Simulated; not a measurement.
# Os2Cl2F2, r2SCAN: a self-consistent calculation at fixed positions

Program: an electronic-structure code (development build), plane waves with its own PAW datasets. The cell is a known structure type with other elements put in, then strained and with its atoms displaced. It was generated, and needn't be a real material.

## Input

Lengths are in Å, energies in eV and positions fractional. Keys for the starting density, mixing and convergence are left out.

```yaml
crystal:
  lattice:
    - [3.586174, 0.155171, 0.067215]
    - [0.155171, 3.677366, 0.144884]
    - [0.117686, 0.253677, 6.54973]
  atoms:
    - { symbol: Os, position: [0.236612, 0.297958, 0.219654] }
    - { symbol: Os, position: [0.728085, 0.818938, 0.823613] }
    - { symbol: Cl, position: [0.247311, 0.258794, 0.595103] }
    - { symbol: Cl, position: [0.746719, 0.734307, 0.365176] }
    - { symbol: F, position: [0.75099, 0.289712, 0.969976] }
    - { symbol: F, position: [0.299733, 0.781929, 0.015739] }
kpoints:
  mp_grid: { grid: [5, 5, 3], shift: [0.5, 0.5, 0.0] }
magnetization:
  spin_polarized: false
scf:
  occupations: { method: fermi_dirac }
  lower_state_search: "off"
hamiltonian:
  pseudopotentials: { kind: paw }
  xc: r2scan
basis:
  ecutwfc: 500
```

## Result

- Free energy: -26571.7966 eV per cell, -4428.6328 eV per atom (its zero depends on the PAW datasets)
- Energy extrapolated to zero smearing: -26571.6817 eV per cell
- Valence electrons: 60
- k-points at the start of the run: 38
- Spin: not polarised

Electrons near each atom are the smooth valence density's integral over a sphere (radii in Å: Os 1.40, Cl 1.28, F 0.96). The spheres may overlap, only waves up to 11 Å⁻¹ are summed, and the values aren't ionic charges.

| Atom | Electrons |
|---|---|
| Os 1 | 14.50 |
| Os 2 | 14.69 |
| Cl 3 | 6.25 |
| Cl 4 | 6.24 |
| F 5 | 6.77 |
| F 6 | 6.80 |

Long-wave Fourier components of the smooth valence density, as its integral over the cell times exp(-iG·r), in electrons:

| h k l | d, Å | Re | Im |
|---|---|---|---|
| 0 0 1 | 6.532 | 12.9 | -1.79 |
| 0 1 0 | 3.659 | 0.40 | -0.43 |
| 1 0 0 | 3.575 | -2.33 | 0.21 |
| 0 1 1 | 3.301 | -9.18 | 9.52 |
| 0 0 2 | 3.266 | -3.50 | 5.40 |
| 1 0 1 | 3.179 | -16.5 | 1.50 |
| 1 0 -1 | 3.095 | 12.2 | 4.93 |
| 0 1 -1 | 3.094 | 11.6 | -3.23 |
| 1 1 0 | 2.671 | -11.9 | 0.06 |
| 1 1 1 | 2.543 | 7.52 | -0.53 |
| 0 1 2 | 2.534 | -10.3 | 4.24 |
| 1 -1 0 | 2.457 | 8.29 | 6.13 |
| 1 0 2 | 2.450 | -16.9 | 0.49 |
| 1 1 -1 | 2.406 | 8.27 | -3.67 |

This state isn't known to be the ground state.
